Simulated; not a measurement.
# SbNi, PBE: a self-consistent calculation at fixed positions

Program: an electronic-structure code (development build), plane waves with its own PAW datasets. The system is an isolated atom, molecule or cluster in a periodic box.

## Input

Lengths are in Å, energies in eV and positions fractional. Keys for the starting density, mixing and convergence are left out.

```yaml
crystal:
  lattice:
    - [10.044564, 0.0, 0.0]
    - [0.0, 10.906899, 0.0]
    - [0.0, 0.0, 7.339607]
  atoms:
    - { symbol: Sb, position: [0.500953, 0.581036, 0.663555] }
    - { symbol: Ni, position: [0.699054, 0.47136, 0.796788] }
kpoints:
  mp_grid: { grid: [1, 1, 1], shift: [0.0, 0.0, 0.0] }
magnetization:
  spin_polarized: false
scf:
  occupations: { method: fermi_dirac }
  lower_state_search: "off"
hamiltonian:
  pseudopotentials: { kind: paw }
  xc: pbe
basis:
  ecutwfc: 420
```

## Result

- Free energy: -12319.0054 eV per cell, -6159.5027 eV per atom (its zero depends on the PAW datasets)
- Energy extrapolated to zero smearing: -12318.8468 eV per cell
- Valence electrons: 33
- k-points at the start of the run: 1
- Spin: not polarised

Electrons near each atom are the smooth valence density's integral over a sphere (radii in Å: Sb 1.40, Ni 1.38). The spheres may overlap, only waves up to 11 Å⁻¹ are summed, and the values aren't ionic charges.

| Atom | Electrons |
|---|---|
| Sb 1 | 12.89 |
| Ni 2 | 17.04 |

Long-wave Fourier components of the smooth valence density, as its integral over the cell times exp(-iG·r), in electrons:

| h k l | d, Å | Re | Im |
|---|---|---|---|
| 0 1 0 | 10.907 | -29.7 | 3.86 |
| 1 0 0 | 10.045 | -19.7 | 16.6 |
| 1 1 0 | 7.389 | 19.9 | -21.5 |
| 1 -1 0 | 7.389 | 14.3 | -10.4 |
| 0 0 1 | 7.340 | -2.09 | 27.8 |
| 0 1 1 | 6.089 | -1.44 | -29.3 |
| 0 1 -1 | 6.089 | 3.67 | 21.2 |
| 1 0 1 | 5.926 | -10.1 | -11.6 |
| 1 0 -1 | 5.926 | 20.1 | 20.4 |
| 0 2 0 | 5.453 | 21.8 | -4.88 |
| 1 1 1 | 5.207 | 15.5 | 15.6 |
| 1 1 -1 | 5.207 | -21.9 | -17.5 |
| 1 -1 1 | 5.207 | 5.63 | 3.87 |
| 1 -1 -1 | 5.207 | -15.1 | -19.1 |

This state isn't known to be the ground state.
